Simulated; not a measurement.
# Fe2Cr4O8, PBE +U: a self-consistent calculation at fixed positions

Program: an electronic-structure code (development build), plane waves with its own PAW datasets. The cell matches entry 9007325 of the Crystallography Open Database, at 1.035 times its volume per atom.

## Input

Lengths are in Å, energies in eV and positions fractional. Keys for the starting density, mixing and convergence are left out.

```yaml
crystal:
  lattice:
    - [0.0, 4.23618108, 4.23618108]
    - [4.23618108, 0.0, 4.23618108]
    - [4.23618108, 4.23618108, 0.0]
  atoms:
    - { symbol: Fe, position: [0.125, 0.125, 0.125] }
    - { symbol: Fe, position: [0.875, 0.875, 0.875] }
    - { symbol: Cr, position: [0.5, 0.5, 0.5] }
    - { symbol: Cr, position: [0.0, 0.5, 0.5] }
    - { symbol: Cr, position: [0.5, 0.5, 0.0] }
    - { symbol: Cr, position: [0.5, 0.0, 0.5] }
    - { symbol: O, position: [0.26265, 0.26265, 0.26265] }
    - { symbol: O, position: [0.28795, 0.73735, 0.73735] }
    - { symbol: O, position: [0.26265, 0.26265, 0.71205] }
    - { symbol: O, position: [0.73735, 0.28795, 0.73735] }
    - { symbol: O, position: [0.71205, 0.26265, 0.26265] }
    - { symbol: O, position: [0.73735, 0.73735, 0.73735] }
    - { symbol: O, position: [0.26265, 0.71205, 0.26265] }
    - { symbol: O, position: [0.73735, 0.73735, 0.28795] }
kpoints:
  mp_grid: { grid: [4, 4, 4], shift: [0.0, 0.0, 0.0] }
magnetization:
  spin_polarized: true
scf:
  occupations: { method: gaussian, width: 0.2046 }
hamiltonian:
  pseudopotentials: { kind: paw }
  xc: pbe
  hubbard:
    projectors: all-electron-ortho-atomic
    sites:
      - { species: Cr, l: d, u_eff: 6.09 }
      - { species: Fe, l: d, u_eff: 5.81 }
basis:
  ecutwfc: 420
```

## Result

- Free energy: -26999.8931 eV per cell, -1928.5638 eV per atom (its zero depends on the PAW datasets)
- Energy extrapolated to zero smearing: -26999.8931 eV per cell
- Valence electrons: 136
- k-points at the start of the run: 36 (the crystal's symmetry wasn't imposed)
- Spin: collinear
- Total spin moment of the cell: about 4.0 μB

Electrons near each atom are the smooth valence density's integral over a sphere (radii in Å: Fe 1.40, Cr 1.40, O 0.95). The spheres may overlap, only waves up to 11 Å⁻¹ are summed, and the values aren't ionic charges. The spin moments are the program's own, from other spheres that don't overlap.

| Atom | Electrons | Spin moment, μB |
|---|---|---|
| Fe 1 | 15.48 | -3.35 |
| Fe 2 | 15.48 | -3.35 |
| Cr 3 | 13.87 | 2.54 |
| Cr 4 | 13.87 | 2.54 |
| Cr 5 | 13.87 | 2.54 |
| Cr 6 | 13.87 | 2.54 |
| O 7 | 5.78 | -0.08 |
| O 8 | 5.78 | -0.08 |
| O 9 | 5.78 | -0.08 |
| O 10 | 5.78 | -0.08 |
| O 11 | 5.78 | -0.08 |
| O 12 | 5.78 | -0.08 |
| O 13 | 5.78 | -0.08 |
| O 14 | 5.78 | -0.08 |

Long-wave Fourier components of the smooth valence density, as its integral over the cell times exp(-iG·r), in electrons:

| h k l | d, Å | Re | Im |
|---|---|---|---|
| 0 0 1 | 4.891 | -9.05 | 0.00 |
| 0 1 0 | 4.891 | -9.05 | 0.00 |
| 1 0 0 | 4.891 | -9.05 | 0.00 |
| 1 1 1 | 4.891 | 9.05 | 0.00 |
| 0 1 -1 | 2.995 | 23.3 | 0.00 |
| 1 0 -1 | 2.995 | 23.5 | 0.00 |
| 1 1 2 | 2.995 | -23.5 | 0.00 |
| 1 2 1 | 2.995 | -23.5 | 0.00 |
| 1 -1 0 | 2.995 | 23.5 | 0.00 |
| 2 1 1 | 2.995 | -23.3 | 0.00 |
| 1 1 -1 | 2.554 | 29.7 | 0.00 |
| 1 2 0 | 2.554 | -29.7 | 0.00 |
| 2 1 0 | 2.554 | -29.7 | 0.00 |
| 2 2 1 | 2.554 | -29.7 | 0.00 |

This state isn't known to be the ground state.
